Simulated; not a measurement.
# Nb6In2, PBE with spin-orbit coupling: a self-consistent calculation at fixed positions

Program: an electronic-structure code (development build), plane waves with its own PAW datasets. The cell matches entry 1538629 of the Crystallography Open Database, at 1.006 times its volume per atom.

## Input

Lengths are in Å, energies in eV and positions fractional. Keys for the starting density, mixing and convergence are left out.

```yaml
crystal:
  lattice:
    - [5.3126727, 0.0, 0.0]
    - [0.0, 5.3126727, 0.0]
    - [0.0, 0.0, 5.3126727]
  atoms:
    - { symbol: Nb, position: [0.25, 0.0, 0.5], spin: 1, spin_axis: [0.0, 0.0, 1.0] }
    - { symbol: Nb, position: [0.5, 0.75, 0.0], spin: 1, spin_axis: [0.0, 0.0, 1.0] }
    - { symbol: Nb, position: [0.75, 0.0, 0.5], spin: 1, spin_axis: [0.0, 0.0, 1.0] }
    - { symbol: Nb, position: [0.5, 0.25, 0.0], spin: 1, spin_axis: [0.0, 0.0, 1.0] }
    - { symbol: Nb, position: [0.0, 0.5, 0.75], spin: 1, spin_axis: [0.0, 0.0, 1.0] }
    - { symbol: Nb, position: [0.0, 0.5, 0.25], spin: 1, spin_axis: [0.0, 0.0, 1.0] }
    - { symbol: In, position: [0.0, 0.0, 0.0] }
    - { symbol: In, position: [0.5, 0.5, 0.5] }
kpoints:
  mp_grid: { grid: [4, 4, 4], shift: [0.5, 0.5, 0.5] }
magnetization:
  noncollinear: true
  spin_orbit: true
scf:
  occupations: { method: fermi_dirac }
hamiltonian:
  pseudopotentials: { kind: paw_fr }
  xc: pbe
basis:
  ecutwfc: 420
```

## Result

- Free energy: -38519.2990 eV per cell, -4814.9124 eV per atom (its zero depends on the PAW datasets)
- Energy extrapolated to zero smearing: -38519.1025 eV per cell
- Valence electrons: 104
- k-points at the start of the run: 6
- Spin: spinor wavefunctions, with every site's spin moment under 0.01 μB

Electrons near each atom are the smooth valence density's integral over a sphere (radii in Å: Nb 1.40, In 1.40). The spheres may overlap, only waves up to 11 Å⁻¹ are summed, and the values aren't ionic charges.

| Atom | Electrons |
|---|---|
| Nb 1 | 11.40 |
| Nb 2 | 11.40 |
| Nb 3 | 11.40 |
| Nb 4 | 11.40 |
| Nb 5 | 11.40 |
| Nb 6 | 11.40 |
| In 7 | 11.84 |
| In 8 | 11.84 |

Long-wave Fourier components of the smooth valence density, as its integral over the cell times exp(-iG·r), in electrons:

| h k l | d, Å | Re | Im |
|---|---|---|---|
| 0 1 1 | 3.757 | 1.13 | 0.00 |
| 0 1 -1 | 3.757 | 1.13 | 0.00 |
| 1 0 1 | 3.757 | 1.13 | 0.00 |
| 1 0 -1 | 3.757 | 1.13 | 0.00 |
| 1 1 0 | 3.757 | 1.13 | 0.00 |
| 1 -1 0 | 3.757 | 1.13 | 0.00 |
| 0 0 2 | 2.656 | 25.2 | 0.00 |
| 0 2 0 | 2.656 | 25.2 | 0.00 |
| 2 0 0 | 2.656 | 25.2 | 0.00 |
| 0 1 2 | 2.376 | 19.8 | 0.00 |
| 0 1 -2 | 2.376 | 19.8 | 0.00 |
| 0 2 1 | 2.376 | -19.8 | 0.00 |
| 0 2 -1 | 2.376 | -19.8 | 0.00 |
| 1 0 2 | 2.376 | -19.8 | 0.00 |

This state isn't known to be the ground state.
